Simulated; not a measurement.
# Mg4O4H4F3, r2SCAN: a self-consistent calculation at fixed positions

Program: an electronic-structure code (development build), plane waves with its own PAW datasets. The cell is a crystal's, with a point defect. It was generated, and needn't be a real material.

## Input

Lengths are in Å, energies in eV and positions fractional. Keys for the starting density, mixing and convergence are left out.

```yaml
crystal:
  lattice:
    - [10.208671, 0.038743, 0.007465]
    - [0.01175, 3.106828, 0.011582]
    - [0.003446, 0.017627, 4.742233]
  atoms:
    - { symbol: Mg, position: [0.132991, 0.734463, 0.512708] }
    - { symbol: Mg, position: [0.36894, 0.257167, 0.014454] }
    - { symbol: Mg, position: [0.62798, 0.757187, 0.988777] }
    - { symbol: Mg, position: [0.868031, 0.25214, 0.482135] }
    - { symbol: O, position: [0.449239, 0.748955, 0.778966] }
    - { symbol: O, position: [0.048429, 0.244936, 0.276728] }
    - { symbol: O, position: [0.950588, 0.75936, 0.717267] }
    - { symbol: O, position: [0.544949, 0.248382, 0.226594] }
    - { symbol: H, position: [0.926234, 0.745885, 0.911976] }
    - { symbol: H, position: [0.57523, 0.241922, 0.415135] }
    - { symbol: H, position: [0.424828, 0.74972, 0.582811] }
    - { symbol: H, position: [0.076281, 0.245082, 0.083717] }
    - { symbol: F, position: [0.299194, 0.741445, 0.247055] }
    - { symbol: F, position: [0.705089, 0.2621, 0.753316] }
    - { symbol: F, position: [0.794192, 0.745688, 0.253402] }
kpoints:
  mp_grid: { grid: [2, 6, 4], shift: [0.5, 0.5, 0.0] }
magnetization:
  spin_polarized: true
scf:
  occupations: { method: fermi_dirac }
hamiltonian:
  pseudopotentials: { kind: paw }
  xc: r2scan
total_charge: -1
basis:
  ecutwfc: 500
```

## Result

- Free energy: -12480.7013 eV per cell, -832.0468 eV per atom (its zero depends on the PAW datasets)
- Energy extrapolated to zero smearing: -12480.6715 eV per cell
- Valence electrons: 90
- k-points at the start of the run: 24
- Spin: collinear, with every site's spin moment under 0.01 μB

Electrons near each atom are the smooth valence density's integral over a sphere (radii in Å: Mg 1.40, O 0.95, H 0.66, F 0.96). The spheres may overlap, only waves up to 11 Å⁻¹ are summed, and the values aren't ionic charges.

| Atom | Electrons |
|---|---|
| Mg 1 | 9.32 |
| Mg 2 | 9.56 |
| Mg 3 | 9.56 |
| Mg 4 | 9.62 |
| O 5 | 5.96 |
| O 6 | 5.96 |
| O 7 | 5.96 |
| O 8 | 5.98 |
| H 9 | 1.08 |
| H 10 | 1.11 |
| H 11 | 1.06 |
| H 12 | 1.08 |
| F 13 | 6.80 |
| F 14 | 6.79 |
| F 15 | 6.80 |

Long-wave Fourier components of the smooth valence density, as its integral over the cell times exp(-iG·r), in electrons:

| h k l | d, Å | Re | Im |
|---|---|---|---|
| 1 0 0 | 10.208 | -2.33 | 6.13 |
| 2 0 0 | 5.104 | 1.00 | 3.94 |
| 0 0 1 | 4.742 | -0.10 | -6.60 |
| 1 0 1 | 4.303 | -29.1 | -1.84 |
| 1 0 -1 | 4.298 | -17.9 | 1.15 |
| 2 0 1 | 3.477 | 0.54 | 4.28 |
| 2 0 -1 | 3.472 | 0.06 | -4.50 |
| 3 0 0 | 3.403 | 3.90 | -3.94 |
| 0 1 0 | 3.107 | -1.22 | 5.49 |
| 1 1 0 | 2.978 | 5.23 | 1.90 |
| 1 -1 0 | 2.966 | -5.22 | -0.49 |
| 3 0 1 | 2.767 | 22.9 | 3.74 |
| 3 0 -1 | 2.763 | 17.0 | -3.85 |
| 2 1 0 | 2.663 | 8.33 | -4.29 |

This state isn't known to be the ground state.
